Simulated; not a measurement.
# Br4Cd2, a composed functional: a self-consistent calculation at fixed positions

Program: an electronic-structure code (development build), plane waves with its own PAW datasets. The cell matches entry 8104257 of the Crystallography Open Database, at 0.975 times its volume per atom.

## Input

Lengths are in Å, energies in eV and positions fractional. Keys for the starting density, mixing and convergence are left out.

```yaml
crystal:
  lattice:
    - [1.975497, 3.42166, 0.0]
    - [-1.975497, 3.42166, 0.0]
    - [0.0, 0.0, 12.45381]
  atoms:
    - { symbol: Br, position: [0.3333, 0.3334, 0.0] }
    - { symbol: Br, position: [0.6666, 0.6667, 0.5] }
    - { symbol: Cd, position: [0.3333, 0.3334, 0.375] }
    - { symbol: Cd, position: [0.6666, 0.6667, 0.875] }
    - { symbol: Br, position: [0.0, 0.0, 0.25] }
    - { symbol: Br, position: [0.0, 0.0, 0.75] }
kpoints:
  mp_grid: { grid: [5, 5, 2], shift: [0.0, 0.0, 0.5] }
magnetization:
  spin_polarized: false
scf:
  occupations: { method: fermi_dirac }
  lower_state_search: "off"
hamiltonian:
  pseudopotentials: { kind: paw }
  xc: { exchange: rpbe, correlation: lyp }
basis:
  ecutwfc: 420
```

## Result

- Free energy: -27681.1222 eV per cell, -4613.5204 eV per atom (its zero depends on the PAW datasets)
- Energy extrapolated to zero smearing: -27681.1222 eV per cell
- Valence electrons: 68
- k-points at the start of the run: 15
- Spin: not polarised

Electrons near each atom are the smooth valence density's integral over a sphere (radii in Å: Br 1.40, Cd 1.40). The spheres may overlap, only waves up to 11 Å⁻¹ are summed, and the values aren't ionic charges.

| Atom | Electrons |
|---|---|
| Br 1 | 6.12 |
| Br 2 | 6.12 |
| Cd 3 | 18.62 |
| Cd 4 | 18.62 |
| Br 5 | 6.12 |
| Br 6 | 6.12 |

Long-wave Fourier components of the smooth valence density, as its integral over the cell times exp(-iG·r), in electrons:

| h k l | d, Å | Re | Im |
|---|---|---|---|
| 0 0 2 | 6.227 | 0.00 | 35.7 |
| 0 1 0 | 3.422 | -11.0 | 0.01 |
| 1 0 0 | 3.422 | -11.0 | -0.01 |
| 1 1 0 | 3.422 | -10.9 | 0.00 |
| 0 1 1 | 3.299 | -17.4 | 11.6 |
| 0 1 -1 | 3.299 | 17.4 | 11.6 |
| 1 0 1 | 3.299 | -17.4 | 11.6 |
| 1 0 -1 | 3.299 | 17.4 | 11.6 |
| 1 1 1 | 3.299 | 17.4 | -11.6 |
| 1 1 -1 | 3.299 | -17.4 | -11.6 |
| 0 0 4 | 3.114 | -15.3 | 0.00 |
| 0 1 2 | 2.999 | -8.65 | -13.4 |
| 0 1 -2 | 2.999 | -8.64 | 13.4 |
| 1 0 2 | 2.999 | -8.64 | -13.4 |

This state isn't known to be the ground state.
